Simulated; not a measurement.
# Cu4Sc4O8, PBE +U: a self-consistent calculation at fixed positions

Program: an electronic-structure code (development build), plane waves with its own PAW datasets. The cell matches entry 4000163 of the Crystallography Open Database, at 1.010 times its volume per atom.

## Input

Lengths are in Å, energies in eV and positions fractional. Keys for the starting density, mixing and convergence are left out.

```yaml
crystal:
  lattice:
    - [3.22920009, 0.0, 11.44049142]
    - [-1.61460005, 2.79657014, 0.0]
    - [3.22920009, 0.0, -11.44049142]
  atoms:
    - { symbol: Cu, position: [0.29165, 0.6667, 0.04165] }
    - { symbol: Cu, position: [0.79165, 0.6667, 0.54165] }
    - { symbol: Cu, position: [0.2083, 0.3333, 0.4583] }
    - { symbol: Cu, position: [0.7083, 0.3333, 0.9583] }
    - { symbol: Sc, position: [0.0, 0.0, 0.0] }
    - { symbol: Sc, position: [0.5, 0.0, 0.5] }
    - { symbol: Sc, position: [0.25, 0.0, 0.75] }
    - { symbol: Sc, position: [0.75, 0.0, 0.25] }
    - { symbol: O, position: [0.211425, 0.6667, 0.121875] }
    - { symbol: O, position: [0.711425, 0.6667, 0.621875] }
    - { symbol: O, position: [0.128075, 0.3333, 0.538525] }
    - { symbol: O, position: [0.628075, 0.3333, 0.038525] }
    - { symbol: O, position: [0.371875, 0.6667, 0.961425] }
    - { symbol: O, position: [0.871875, 0.6667, 0.461425] }
    - { symbol: O, position: [0.288575, 0.3334, 0.378125] }
    - { symbol: O, position: [0.788575, 0.3334, 0.878125] }
kpoints:
  mp_grid: { grid: [4, 6, 4], shift: [0.0, 0.0, 0.0] }
magnetization:
  spin_polarized: true
scf:
  occupations: { method: cold, width: 0.1951 }
hamiltonian:
  pseudopotentials: { kind: paw }
  xc: pbe
  hubbard:
    projectors: all-electron-ortho-atomic
    sites:
      - { species: Cu, l: d, u_eff: 4.07 }
      - { species: O, l: p, u_eff: 2.16 }
basis:
  ecutwfc: 420
```

## Result

- Free energy: -39592.7356 eV per cell, -2474.5460 eV per atom (its zero depends on the PAW datasets)
- Energy extrapolated to zero smearing: -39592.7356 eV per cell
- Valence electrons: 168
- k-points at the start of the run: 52
- Spin: collinear, with every site's spin moment under 0.01 μB

Electrons near each atom are the smooth valence density's integral over a sphere (radii in Å: Cu 1.40, Sc 1.40, O 0.95). The spheres may overlap, only waves up to 11 Å⁻¹ are summed, and the values aren't ionic charges.

| Atom | Electrons |
|---|---|
| Cu 1 | 19.01 |
| Cu 2 | 19.01 |
| Cu 3 | 19.01 |
| Cu 4 | 19.01 |
| Sc 5 | 9.89 |
| Sc 6 | 9.89 |
| Sc 7 | 9.89 |
| Sc 8 | 9.89 |
| O 9 | 5.80 |
| O 10 | 5.80 |
| O 11 | 5.80 |
| O 12 | 5.80 |
| O 13 | 5.80 |
| O 14 | 5.80 |
| O 15 | 5.80 |
| O 16 | 5.80 |

Long-wave Fourier components of the smooth valence density, as its integral over the cell times exp(-iG·r), in electrons:

| h k l | d, Å | Re | Im |
|---|---|---|---|
| 2 0 -2 | 5.720 | -14.3 | 0.00 |
| 4 0 -4 | 2.860 | 59.4 | 0.00 |
| 0 1 0 | 2.797 | -22.0 | 0.00 |
| 1 -1 1 | 2.797 | -22.0 | -0.01 |
| 1 0 1 | 2.797 | -22.0 | -0.01 |
| 1 1 -1 | 2.717 | 63.7 | 0.00 |
| 1 -1 -1 | 2.717 | -63.7 | 0.00 |
| 0 1 -2 | 2.717 | -63.7 | 0.02 |
| 2 -1 0 | 2.717 | 63.7 | 0.02 |
| 0 0 2 | 2.717 | 63.7 | 0.02 |
| 2 0 0 | 2.717 | -63.6 | -0.02 |
| 2 1 -2 | 2.512 | 41.1 | 0.00 |
| 2 -1 -2 | 2.512 | 41.1 | -0.01 |
| 1 1 -3 | 2.512 | 41.1 | -0.01 |

This state isn't known to be the ground state.
